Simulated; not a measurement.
# F6AsCs, PBE: a self-consistent calculation at fixed positions

Program: an electronic-structure code (development build), plane waves with its own PAW datasets. The cell is a known structure type with other elements put in, at an estimated volume. It was generated, and needn't be a real material.

## Input

Lengths are in Å, energies in eV and positions fractional. Keys for the starting density, mixing and convergence are left out.

```yaml
crystal:
  lattice:
    - [4.00316, 2.31123, 2.766305]
    - [-4.00316, 2.31123, 2.766305]
    - [0.0, -4.62245, 2.766305]
  atoms:
    - { symbol: F, position: [0.1926, 0.9201, 0.2905] }
    - { symbol: F, position: [0.2905, 0.1926, 0.9201] }
    - { symbol: F, position: [0.9201, 0.2905, 0.1926] }
    - { symbol: F, position: [0.8074, 0.0799, 0.7095] }
    - { symbol: F, position: [0.7095, 0.8074, 0.0799] }
    - { symbol: F, position: [0.0799, 0.7095, 0.8074] }
    - { symbol: As, position: [0.0, 0.0, 0.0] }
    - { symbol: Cs, position: [0.5, 0.5, 0.5] }
kpoints:
  mp_grid: { grid: [4, 4, 4], shift: [0.5, 0.5, 0.5] }
magnetization:
  spin_polarized: false
scf:
  occupations: { method: gaussian, width: 0.0773 }
  lower_state_search: "off"
hamiltonian:
  pseudopotentials: { kind: paw }
  xc: pbe
basis:
  ecutwfc: 420
```

## Result

- Free energy: -15379.0179 eV per cell, -1922.3772 eV per atom (its zero depends on the PAW datasets)
- Energy extrapolated to zero smearing: -15379.0179 eV per cell
- Valence electrons: 66
- k-points at the start of the run: 12
- Spin: not polarised

Electrons near each atom are the smooth valence density's integral over a sphere (radii in Å: F 0.96, As 1.40, Cs 1.40). The spheres may overlap, only waves up to 11 Å⁻¹ are summed, and the values aren't ionic charges.

| Atom | Electrons |
|---|---|
| F 1 | 6.64 |
| F 2 | 6.64 |
| F 3 | 6.64 |
| F 4 | 6.64 |
| F 5 | 6.64 |
| F 6 | 6.64 |
| As 7 | 14.95 |
| Cs 8 | 6.69 |

Long-wave Fourier components of the smooth valence density, as its integral over the cell times exp(-iG·r), in electrons:

| h k l | d, Å | Re | Im |
|---|---|---|---|
| 0 1 0 | 5.321 | 19.2 | 0.00 |
| 1 0 0 | 5.321 | 19.2 | 0.00 |
| 0 0 1 | 5.321 | 19.2 | 0.00 |
| 0 1 -1 | 4.003 | 15.7 | 0.00 |
| 1 0 -1 | 4.003 | 15.7 | 0.00 |
| 1 -1 0 | 4.003 | 15.7 | 0.00 |
| 0 1 1 | 3.561 | 14.7 | 0.00 |
| 1 0 1 | 3.561 | 14.7 | 0.00 |
| 1 1 0 | 3.561 | 14.7 | 0.00 |
| 1 -1 1 | 3.199 | 12.3 | 0.00 |
| 1 -1 -1 | 3.199 | 12.3 | 0.00 |
| 1 1 -1 | 3.199 | 12.3 | 0.00 |
| 1 1 1 | 2.766 | -18.8 | 0.00 |
| 0 2 0 | 2.660 | 0.20 | 0.00 |

This state isn't known to be the ground state.
